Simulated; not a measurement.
# O4Tb2Na2, PBE: a self-consistent calculation at fixed positions

Program: an electronic-structure code (development build), plane waves with its own PAW datasets. The cell is a known structure type with other elements put in, then strained and with its atoms displaced. It was generated, and needn't be a real material.

## Input

Lengths are in Å, energies in eV and positions fractional. Keys for the starting density, mixing and convergence are left out.

```yaml
crystal:
  lattice:
    - [0.001625, 4.64105, 0.027358]
    - [4.517949, 0.001625, -0.095955]
    - [2.368071, 2.290464, -5.41886]
  atoms:
    - { symbol: O, position: [0.210172, 0.238791, 0.529046] }
    - { symbol: O, position: [0.936449, 0.485902, 0.0427] }
    - { symbol: O, position: [0.522732, 0.003279, 0.958849] }
    - { symbol: O, position: [0.809516, 0.724152, 0.42643] }
    - { symbol: Tb, position: [0.980237, 0.927229, 0.031826] }
    - { symbol: Tb, position: [0.737769, 0.260304, 0.505212] }
    - { symbol: Na, position: [0.481573, 0.530145, 0.004414] }
    - { symbol: Na, position: [0.318523, 0.758523, 0.476014] }
kpoints:
  mp_grid: { grid: [4, 5, 4], shift: [0.0, 0.5, 0.0] }
magnetization:
  spin_polarized: false
scf:
  occupations: { method: fermi_dirac }
  lower_state_search: "off"
hamiltonian:
  pseudopotentials: { kind: paw }
  xc: pbe
basis:
  ecutwfc: 420
```

## Result

- Free energy: -25128.5674 eV per cell, -3141.0709 eV per atom (its zero depends on the PAW datasets)
- Energy extrapolated to zero smearing: -25127.8199 eV per cell
- Valence electrons: 80
- k-points at the start of the run: 42
- Spin: not polarised

Electrons near each atom are the smooth valence density's integral over a sphere (radii in Å: O 0.95, Tb 1.40, Na 1.40). The spheres may overlap, only waves up to 11 Å⁻¹ are summed, and the values aren't ionic charges.

| Atom | Electrons |
|---|---|
| O 1 | 5.62 |
| O 2 | 5.70 |
| O 3 | 5.65 |
| O 4 | 5.78 |
| Tb 5 | 17.25 |
| Tb 6 | 17.20 |
| Na 7 | 8.66 |
| Na 8 | 8.53 |

Long-wave Fourier components of the smooth valence density, as its integral over the cell times exp(-iG·r), in electrons:

| h k l | d, Å | Re | Im |
|---|---|---|---|
| 0 0 1 | 5.381 | 0.11 | -5.58 |
| 1 0 0 | 4.280 | 5.51 | 11.1 |
| 1 0 1 | 4.244 | 9.59 | -8.71 |
| 0 1 1 | 4.226 | 12.4 | 15.3 |
| 0 1 0 | 4.103 | 4.41 | 0.27 |
| 1 1 1 | 3.238 | -0.62 | 6.70 |
| 1 -1 0 | 3.235 | -0.88 | -3.67 |
| 0 1 2 | 2.867 | -3.51 | -0.72 |
| 1 0 -1 | 2.854 | 3.22 | 2.46 |
| 1 0 2 | 2.822 | 0.60 | -1.63 |
| 1 -1 -1 | 2.820 | 19.5 | 0.69 |
| 1 1 2 | 2.801 | 18.7 | -4.56 |
| 0 1 -1 | 2.754 | -0.98 | 9.57 |
| 1 1 0 | 2.748 | 15.7 | 0.89 |

This state isn't known to be the ground state.
